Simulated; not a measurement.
# Ni3O6H6, r2SCAN: a self-consistent calculation at fixed positions

Program: an electronic-structure code (development build), plane waves with its own PAW datasets. The cell is a slab in vacuum. It was generated, and needn't be a real material.

## Input

Lengths are in Å, energies in eV and positions fractional. Keys for the starting density, mixing and convergence are left out.

```yaml
crystal:
  lattice:
    - [5.412167, 0.0, 0.0]
    - [0.004913, -4.574027, 0.0]
    - [0.0, 0.0, 17.453147]
  atoms:
    - { symbol: Ni, position: [0.250692, 0.004872, 0.047381] }
    - { symbol: Ni, position: [0.736545, 0.00079, 0.131946] }
    - { symbol: Ni, position: [0.242981, 0.992824, 0.22018] }
    - { symbol: O, position: [0.576737, 0.215274, 0.0439] }
    - { symbol: O, position: [0.068458, 0.201917, 0.130826] }
    - { symbol: O, position: [0.571726, 0.199932, 0.220796] }
    - { symbol: O, position: [0.923758, 0.78491, 0.04098] }
    - { symbol: O, position: [0.411588, 0.784786, 0.135412] }
    - { symbol: O, position: [0.906108, 0.767775, 0.225136] }
    - { symbol: H, position: [0.585216, 0.447733, 0.043395] }
    - { symbol: H, position: [0.073451, 0.446568, 0.134331] }
    - { symbol: H, position: [0.564522, 0.433953, 0.223448] }
    - { symbol: H, position: [0.90686, 0.547241, 0.042248] }
    - { symbol: H, position: [0.409398, 0.539071, 0.134748] }
    - { symbol: H, position: [0.899094, 0.534877, 0.221058] }
kpoints:
  mp_grid: { grid: [4, 4, 1], shift: [0.5, 0.0, 0.0] }
magnetization:
  spin_polarized: false
scf:
  occupations: { method: methfessel_paxton, width: 0.0357 }
  lower_state_search: "off"
hamiltonian:
  pseudopotentials: { kind: paw }
  xc: r2scan
basis:
  ecutwfc: 500
```

## Result

- Free energy: -21034.1791 eV per cell, -1402.2786 eV per atom (its zero depends on the PAW datasets)
- Energy extrapolated to zero smearing: -21034.1785 eV per cell
- Valence electrons: 96
- k-points at the start of the run: 8
- Spin: not polarised

Electrons near each atom are the smooth valence density's integral over a sphere (radii in Å: Ni 1.38, O 0.95, H 0.66). The spheres may overlap, only waves up to 11 Å⁻¹ are summed, and the values aren't ionic charges.

| Atom | Electrons |
|---|---|
| Ni 1 | 17.56 |
| Ni 2 | 17.72 |
| Ni 3 | 17.49 |
| O 4 | 5.72 |
| O 5 | 5.73 |
| O 6 | 5.72 |
| O 7 | 5.68 |
| O 8 | 5.74 |
| O 9 | 5.68 |
| H 10 | 0.84 |
| H 11 | 0.74 |
| H 12 | 0.82 |
| H 13 | 0.79 |
| H 14 | 0.74 |
| H 15 | 0.84 |

Long-wave Fourier components of the smooth valence density, as its integral over the cell times exp(-iG·r), in electrons:

| h k l | d, Å | Re | Im |
|---|---|---|---|
| 0 0 1 | 17.453 | 57.3 | -63.4 |
| 0 0 2 | 8.727 | -5.77 | -57.8 |
| 0 0 3 | 5.818 | -19.1 | -14.4 |
| 1 0 0 | 5.412 | -0.80 | -9.81 |
| 1 0 1 | 5.169 | -6.01 | -4.06 |
| 1 0 -1 | 5.169 | 4.70 | -5.40 |
| 1 0 2 | 4.599 | 0.14 | 1.34 |
| 1 0 -2 | 4.599 | 0.06 | -1.16 |
| 0 1 0 | 4.574 | 50.2 | 0.33 |
| 0 1 1 | 4.425 | 31.0 | -33.9 |
| 0 1 -1 | 4.425 | 29.6 | 32.8 |
| 0 0 4 | 4.363 | 5.27 | -1.62 |
| 0 1 2 | 4.051 | -3.43 | -32.7 |
| 0 1 -2 | 4.051 | -2.53 | 29.8 |

This state isn't known to be the ground state.
